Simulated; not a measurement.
# Y4Cl4, PBE: a self-consistent calculation at fixed positions

Program: an electronic-structure code (development build), plane waves with its own PAW datasets. The cell is a slab in vacuum. It was generated, and needn't be a real material.

## Input

Lengths are in Å, energies in eV and positions fractional. Keys for the starting density, mixing and convergence are left out.

```yaml
crystal:
  lattice:
    - [4.128269, 0.0, 0.0]
    - [-1.659591, -8.937843, 0.0]
    - [0.0, 0.0, 24.51235752]
  atoms:
    - { symbol: "Y", position: [0.789229, 0.711273, 0.46753332] }
    - { symbol: "Y", position: [0.336241, 0.742246, 0.61553287] }
    - { symbol: "Y", position: [0.683741, 0.347915, 0.38446713] }
    - { symbol: "Y", position: [0.147521, 0.374826, 0.53660927] }
    - { symbol: Cl, position: [0.087721, 0.182555, 0.43542018] }
    - { symbol: Cl, position: [0.517099, 0.210256, 0.59550917] }
    - { symbol: Cl, position: [0.41794, 0.845117, 0.4046835] }
    - { symbol: Cl, position: [0.862874, 0.914217, 0.55308757] }
kpoints:
  mp_grid: { grid: [5, 2, 1], shift: [0.5, 0.0, 0.0] }
magnetization:
  spin_polarized: false
scf:
  occupations: { method: fermi_dirac }
hamiltonian:
  pseudopotentials: { kind: paw }
  xc: pbe
basis:
  ecutwfc: 420
efield:
  axis: 3
  dipole_correction: true
```

## Result

- Free energy: -19719.3460 eV per cell, -2464.9182 eV per atom (its zero depends on the PAW datasets)
- Energy extrapolated to zero smearing: -19719.1576 eV per cell
- Valence electrons: 72
- k-points at the start of the run: 6
- Spin: not polarised

Electrons near each atom are the smooth valence density's integral over a sphere (radii in Å: Y 1.40, Cl 1.28). The spheres may overlap, only waves up to 11 Å⁻¹ are summed, and the values aren't ionic charges.

| Atom | Electrons |
|---|---|
| Y 1 | 8.67 |
| Y 2 | 8.64 |
| Y 3 | 8.66 |
| Y 4 | 8.62 |
| Cl 5 | 6.20 |
| Cl 6 | 6.18 |
| Cl 7 | 6.20 |
| Cl 8 | 6.20 |

Long-wave Fourier components of the smooth valence density, as its integral over the cell times exp(-iG·r), in electrons:

| h k l | d, Å | Re | Im |
|---|---|---|---|
| 0 0 1 | 24.512 | -61.7 | -0.18 |
| 0 0 2 | 12.256 | 36.1 | 0.21 |
| 0 1 0 | 8.938 | -2.06 | 0.90 |
| 0 1 1 | 8.397 | -3.20 | 1.00 |
| 0 1 -1 | 8.397 | 6.55 | -2.76 |
| 0 0 3 | 8.171 | -7.27 | 0.00 |
| 0 1 2 | 7.222 | 4.70 | -1.46 |
| 0 1 -2 | 7.222 | -6.71 | 3.36 |
| 0 0 4 | 6.128 | -13.2 | -0.42 |
| 0 1 3 | 6.031 | -0.45 | -0.07 |
| 0 1 -3 | 6.031 | 2.53 | -2.55 |
| 0 1 4 | 5.054 | -7.62 | 2.89 |
| 0 1 -4 | 5.054 | 3.01 | 1.18 |
| 0 0 5 | 4.902 | 20.3 | 0.97 |

This state isn't known to be the ground state.
